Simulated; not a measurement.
# PdLi2O2, LDA with spin-orbit coupling: a self-consistent calculation at fixed positions

Program: an electronic-structure code (development build), plane waves with its own PAW datasets. The cell matches entry 1528454 of the Crystallography Open Database, at 1.045 times its volume per atom.

## Input

Lengths are in Å, energies in eV and positions fractional. Keys for the starting density, mixing and convergence are left out.

```yaml
crystal:
  lattice:
    - [-1.89789367, 1.50968814, 4.746764]
    - [1.89789367, -1.50968814, 4.746764]
    - [1.89789367, 1.50968814, -4.746764]
  atoms:
    - { symbol: Pd, position: [0.0, 0.0, 0.0], spin: 1, spin_axis: [0.35605, 0.28322, -0.89051] }
    - { symbol: Li, position: [0.265, 0.265, 0.0] }
    - { symbol: Li, position: [0.735, 0.735, 0.0] }
    - { symbol: O, position: [0.643, 0.143, 0.5] }
    - { symbol: O, position: [0.357, 0.857, 0.5] }
kpoints:
  mp_grid: { grid: [6, 5, 7], shift: [0.5, 0.5, 0.5] }
magnetization:
  noncollinear: true
  spin_orbit: true
scf:
  occupations: { method: fermi_dirac }
hamiltonian:
  pseudopotentials: { kind: paw_fr }
  xc: lda
basis:
  ecutwfc: 420
```

## Result

- Free energy: -8362.1002 eV per cell, -1672.4200 eV per atom (its zero depends on the PAW datasets)
- Energy extrapolated to zero smearing: -8362.1000 eV per cell
- Valence electrons: 36
- k-points at the start of the run: 105
- Spin: spinor wavefunctions, with every site's spin moment under 0.01 μB

Electrons near each atom are the smooth valence density's integral over a sphere (radii in Å: Pd 1.40, Li 1.40, O 0.95). The spheres may overlap, only waves up to 11 Å⁻¹ are summed, and the values aren't ionic charges.

| Atom | Electrons |
|---|---|
| Pd 1 | 17.61 |
| Li 2 | 3.75 |
| Li 3 | 3.75 |
| O 4 | 5.67 |
| O 5 | 5.67 |

Long-wave Fourier components of the smooth valence density, as its integral over the cell times exp(-iG·r), in electrons:

| h k l | d, Å | Re | Im |
|---|---|---|---|
| 1 1 -1 | 4.747 | 7.85 | 0.00 |
| 0 1 0 | 3.525 | 18.5 | 0.00 |
| 1 0 -1 | 3.525 | 18.5 | 0.00 |
| 0 1 -1 | 2.877 | 5.51 | 0.00 |
| 1 0 0 | 2.877 | 5.51 | 0.00 |
| 1 2 -1 | 2.431 | 3.52 | 0.00 |
| 2 1 -2 | 2.431 | 3.52 | 0.00 |
| 2 2 -2 | 2.373 | 5.88 | 0.00 |
| 0 0 1 | 2.363 | 5.21 | 0.00 |
| 1 -1 0 | 2.363 | 5.21 | 0.00 |
| 1 2 -2 | 2.184 | 15.5 | 0.00 |
| 2 1 -1 | 2.184 | 15.5 | 0.00 |
| 0 2 -1 | 2.115 | 6.49 | 0.00 |
| 1 1 0 | 2.115 | 6.49 | 0.00 |

This state isn't known to be the ground state.
